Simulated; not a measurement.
# LiGa2Ni, a composed functional: a self-consistent calculation at fixed positions

Program: an electronic-structure code (development build), plane waves with its own PAW datasets. The cell is a known structure type with other elements put in, then strained and with its atoms displaced. It was generated, and needn't be a real material.

## Input

Lengths are in Å, energies in eV and positions fractional. Keys for the starting density, mixing and convergence are left out.

```yaml
crystal:
  lattice:
    - [0.123276, 2.989076, 2.937385]
    - [2.986602, 0.067782, 2.992879]
    - [2.983244, 3.041213, 0.07114]
  atoms:
    - { symbol: Li, position: [0.035809, 0.977978, 0.970937] }
    - { symbol: Ga, position: [0.179759, 0.300636, 0.203786] }
    - { symbol: Ga, position: [0.816391, 0.744249, 0.660996] }
    - { symbol: Ni, position: [0.526239, 0.430468, 0.443203] }
kpoints:
  mp_grid: { grid: [5, 5, 5], shift: [0.5, 0.0, 0.5] }
magnetization:
  spin_polarized: false
scf:
  occupations: { method: gaussian, width: 0.2259 }
  lower_state_search: "off"
hamiltonian:
  pseudopotentials: { kind: paw }
  xc: { exchange: r2scan, correlation: pbesol }
basis:
  ecutwfc: 500
```

## Result

- Free energy: -13646.8029 eV per cell, -3411.7007 eV per atom (its zero depends on the PAW datasets)
- Energy extrapolated to zero smearing: -13646.7901 eV per cell
- Valence electrons: 47
- k-points at the start of the run: 63
- Spin: not polarised

Electrons near each atom are the smooth valence density's integral over a sphere (radii in Å: Li 1.40, Ga 1.40, Ni 1.38). The spheres may overlap, only waves up to 11 Å⁻¹ are summed, and the values aren't ionic charges.

| Atom | Electrons |
|---|---|
| Li 1 | 3.29 |
| Ga 2 | 12.38 |
| Ga 3 | 12.32 |
| Ni 4 | 17.99 |

Long-wave Fourier components of the smooth valence density, as its integral over the cell times exp(-iG·r), in electrons:

| h k l | d, Å | Re | Im |
|---|---|---|---|
| 1 1 1 | 3.501 | -12.0 | -9.14 |
| 0 1 0 | 3.396 | -14.5 | -5.39 |
| 0 0 1 | 3.389 | -13.9 | -5.77 |
| 1 0 0 | 3.310 | -4.20 | 2.02 |
| 1 0 1 | 2.979 | -0.45 | -4.88 |
| 1 1 0 | 2.928 | -2.38 | 5.74 |
| 0 1 1 | 2.920 | -5.19 | 5.46 |
| 1 1 2 | 2.129 | 18.4 | 19.2 |
| 1 2 1 | 2.113 | 21.0 | 12.1 |
| 2 1 1 | 2.092 | 22.8 | 8.32 |
| 0 1 -1 | 2.084 | 24.3 | -6.87 |
| 1 -1 0 | 2.044 | 21.5 | -4.76 |
| 1 0 -1 | 2.024 | 21.3 | -10.6 |
| 2 1 2 | 1.820 | -1.35 | -3.49 |

This state isn't known to be the ground state.
